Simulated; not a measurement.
# PdTl, PBE with spin-orbit coupling: a self-consistent calculation at fixed positions

Program: an electronic-structure code (development build), plane waves with its own PAW datasets. The cell is a known structure type with other elements put in, at an estimated volume. It was generated, and needn't be a real material.

## Input

Lengths are in Å, energies in eV and positions fractional. Keys for the starting density, mixing and convergence are left out.

```yaml
crystal:
  lattice:
    - [0.0, 2.85268431, 2.85268431]
    - [2.85268431, 0.0, 2.85268431]
    - [2.85268431, 2.85268431, 0.0]
  atoms:
    - { symbol: Pd, position: [0.0, 0.0, 0.0], spin: 1, spin_axis: [0.70711, 0.70711, 0.0] }
    - { symbol: Tl, position: [0.5, 0.5, 0.5] }
kpoints:
  mp_grid: { grid: [6, 6, 6], shift: [0.0, 0.0, 0.0] }
magnetization:
  noncollinear: true
  spin_orbit: true
scf:
  occupations: { method: cold, width: 0.0537 }
hamiltonian:
  pseudopotentials: { kind: paw_fr }
  xc: pbe
basis:
  ecutwfc: 420
```

## Result

- Free energy: -18454.8667 eV per cell, -9227.4333 eV per atom (its zero depends on the PAW datasets)
- Energy extrapolated to zero smearing: -18454.8660 eV per cell
- Valence electrons: 31
- k-points at the start of the run: 46
- Spin: spinor wavefunctions, with every site's spin moment under 0.01 μB

Electrons near each atom are the smooth valence density's integral over a sphere (radii in Å: Pd 1.40, Tl 1.40). The spheres may overlap, only waves up to 11 Å⁻¹ are summed, and the values aren't ionic charges.

| Atom | Electrons |
|---|---|
| Pd 1 | 17.16 |
| Tl 2 | 11.33 |

Long-wave Fourier components of the smooth valence density, as its integral over the cell times exp(-iG·r), in electrons:

| h k l | d, Å | Re | Im |
|---|---|---|---|
| 0 0 1 | 3.294 | 4.93 | 0.00 |
| 0 1 0 | 3.294 | 4.93 | 0.00 |
| 1 0 0 | 3.294 | 4.93 | 0.00 |
| 1 1 1 | 3.294 | 4.93 | 0.00 |
| 0 1 1 | 2.853 | 17.7 | 0.00 |
| 1 0 1 | 2.853 | 17.7 | 0.00 |
| 1 1 0 | 2.853 | 17.7 | 0.00 |
| 0 1 -1 | 2.017 | 11.4 | 0.00 |
| 1 0 -1 | 2.017 | 11.4 | 0.00 |
| 1 1 2 | 2.017 | 11.4 | 0.00 |
| 1 2 1 | 2.017 | 11.4 | 0.00 |
| 1 -1 0 | 2.017 | 11.4 | 0.00 |
| 2 1 1 | 2.017 | 11.4 | 0.00 |
| 1 1 -1 | 1.720 | 2.99 | 0.00 |

This state isn't known to be the ground state.
